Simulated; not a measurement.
# Ni2Se2, r2SCAN: a self-consistent calculation at fixed positions

Program: an electronic-structure code (development build), plane waves with its own PAW datasets. The cell is strained, with displaced atoms. It was generated, and needn't be a real material.

## Input

Lengths are in Å, energies in eV and positions fractional. Keys for the starting density, mixing and convergence are left out.

```yaml
crystal:
  lattice:
    - [3.488371, 0.067324, -0.017572]
    - [-1.685882, 3.091385, 0.095548]
    - [-0.025707, 0.146562, 5.45162]
  atoms:
    - { symbol: Ni, position: [0.012603, 0.020486, 0.991408] }
    - { symbol: Ni, position: [0.057885, 0.992112, 0.429096] }
    - { symbol: Se, position: [0.331365, 0.64152, 0.267132] }
    - { symbol: Se, position: [0.645402, 0.278352, 0.826125] }
kpoints:
  mp_grid: { grid: [6, 6, 4], shift: [0.5, 0.5, 0.0] }
magnetization:
  spin_polarized: false
scf:
  occupations: { method: fermi_dirac, width: 0.0278 }
  lower_state_search: "off"
hamiltonian:
  pseudopotentials: { kind: paw }
  xc: r2scan
basis:
  ecutwfc: 500
```

## Result

- Free energy: -22646.1596 eV per cell, -5661.5399 eV per atom (its zero depends on the PAW datasets)
- Energy extrapolated to zero smearing: -22646.1562 eV per cell
- Valence electrons: 68
- k-points at the start of the run: 72
- Spin: not polarised

Electrons near each atom are the smooth valence density's integral over a sphere (radii in Å: Ni 1.38, Se 1.40). The spheres may overlap, only waves up to 11 Å⁻¹ are summed, and the values aren't ionic charges.

| Atom | Electrons |
|---|---|
| Ni 1 | 18.45 |
| Ni 2 | 18.08 |
| Se 3 | 15.60 |
| Se 4 | 15.52 |

Long-wave Fourier components of the smooth valence density, as the integral over the cell of the density times exp(-iG·r), in electrons:

| h k l | d, Å | Re | Im |
|---|---|---|---|
| 0 0 1 | 5.445 | 6.51 | -7.63 |
| 0 1 0 | 3.120 | 18.6 | -3.46 |
| 1 0 0 | 3.094 | 14.5 | -6.92 |
| 1 -1 0 | 2.995 | 14.8 | -2.78 |
| 0 1 1 | 2.773 | 18.4 | -7.97 |
| 0 0 2 | 2.723 | 5.18 | 22.1 |
| 1 0 1 | 2.710 | -18.2 | 2.66 |
| 1 0 -1 | 2.671 | 17.4 | 12.8 |
| 1 -1 -1 | 2.665 | -14.0 | 7.62 |
| 0 1 -1 | 2.645 | -15.7 | -7.37 |
| 1 -1 1 | 2.585 | 12.8 | -5.64 |
| 0 1 2 | 2.110 | 28.5 | 4.83 |
| 1 0 2 | 2.062 | 23.0 | 4.15 |
| 1 -1 -2 | 2.052 | 16.1 | -9.87 |

This state isn't known to be the ground state. Spin polarisation was switched off, and a magnetic state may lie much lower.
